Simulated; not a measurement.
# Cr4V2C4, a composed functional: a self-consistent calculation at fixed positions

Program: an electronic-structure code (development build), plane waves with its own PAW datasets. The cell is strained, with displaced atoms. It was generated, and needn't be a real material.

## Input

Lengths are in Å, energies in eV and positions fractional. Keys for the starting density, mixing and convergence are left out.

```yaml
crystal:
  lattice:
    - [2.887104, -0.057379, -0.034729]
    - [1.536879, -4.693899, -0.03041]
    - [0.085167, -0.019669, -6.873286]
  atoms:
    - { symbol: Cr, position: [0.101356, 0.760422, 0.93731] }
    - { symbol: Cr, position: [0.88953, 0.299381, 0.420956] }
    - { symbol: Cr, position: [0.883871, 0.272568, 0.101408] }
    - { symbol: Cr, position: [0.144436, 0.724167, 0.542597] }
    - { symbol: V, position: [0.440313, 0.151819, 0.740329] }
    - { symbol: V, position: [0.578535, 0.813419, 0.277051] }
    - { symbol: C, position: [0.847266, 0.453029, 0.778486] }
    - { symbol: C, position: [0.315642, 0.515805, 0.24761] }
    - { symbol: C, position: [0.388543, 0.029553, 0.998895] }
    - { symbol: C, position: [0.486143, 0.037793, 0.494738] }
kpoints:
  mp_grid: { grid: [4, 2, 2], shift: [0, 0, 0] }
magnetization:
  spin_polarized: false
scf:
  occupations: { method: fermi_dirac }
hamiltonian:
  pseudopotentials: { kind: paw }
  xc: { exchange: pbe, correlation: pbe, exx: { coeff: 0.078 } }
basis:
  ecutwfc: 420
```

## Result

The hybrid ran on the mesh above. Its free energy and density were then corrected to a 7×4×3 mesh, by adding the change that a PBE run showed between the two meshes.

- Free energy: -20334.2389 eV per cell, -2033.4239 eV per atom (its zero depends on the PAW datasets)
- Valence electrons: 98
- k-points at the start of the run: 12
- Spin: not polarised

Electrons near each atom are the smooth valence density's integral over a sphere (radii in Å: Cr 1.40, V 1.40, C 1.06). The spheres may overlap, only waves up to 11 Å⁻¹ are summed, and the values aren't ionic charges.

| Atom | Electrons |
|---|---|
| Cr 1 | 14.10 |
| Cr 2 | 14.62 |
| Cr 3 | 14.71 |
| Cr 4 | 14.09 |
| V 5 | 13.62 |
| V 6 | 13.60 |
| C 7 | 3.75 |
| C 8 | 4.10 |
| C 9 | 4.45 |
| C 10 | 4.49 |

Long-wave Fourier components of the smooth valence density, as its integral over the cell times exp(-iG·r), in electrons:

| h k l | d, Å | Re | Im |
|---|---|---|---|
| 0 0 1 | 6.872 | -3.53 | -5.45 |
| 0 1 0 | 4.662 | 4.04 | -0.33 |
| 0 1 1 | 3.867 | 2.22 | 3.38 |
| 0 1 -1 | 3.849 | 2.86 | -5.25 |
| 0 0 2 | 3.436 | 6.95 | 3.89 |
| 1 1 0 | 2.787 | 3.64 | -4.00 |
| 0 1 2 | 2.772 | -7.86 | 5.68 |
| 0 1 -2 | 2.759 | 4.37 | 5.53 |
| 1 0 0 | 2.725 | 8.33 | -1.70 |
| 1 1 1 | 2.606 | -15.2 | -2.68 |
| 1 1 -1 | 2.561 | 19.1 | 2.90 |
| 1 0 1 | 2.552 | 15.1 | -1.10 |
| 1 0 -1 | 2.515 | -9.42 | 1.56 |
| 0 2 0 | 2.331 | -29.5 | 2.85 |

This state isn't known to be the ground state.
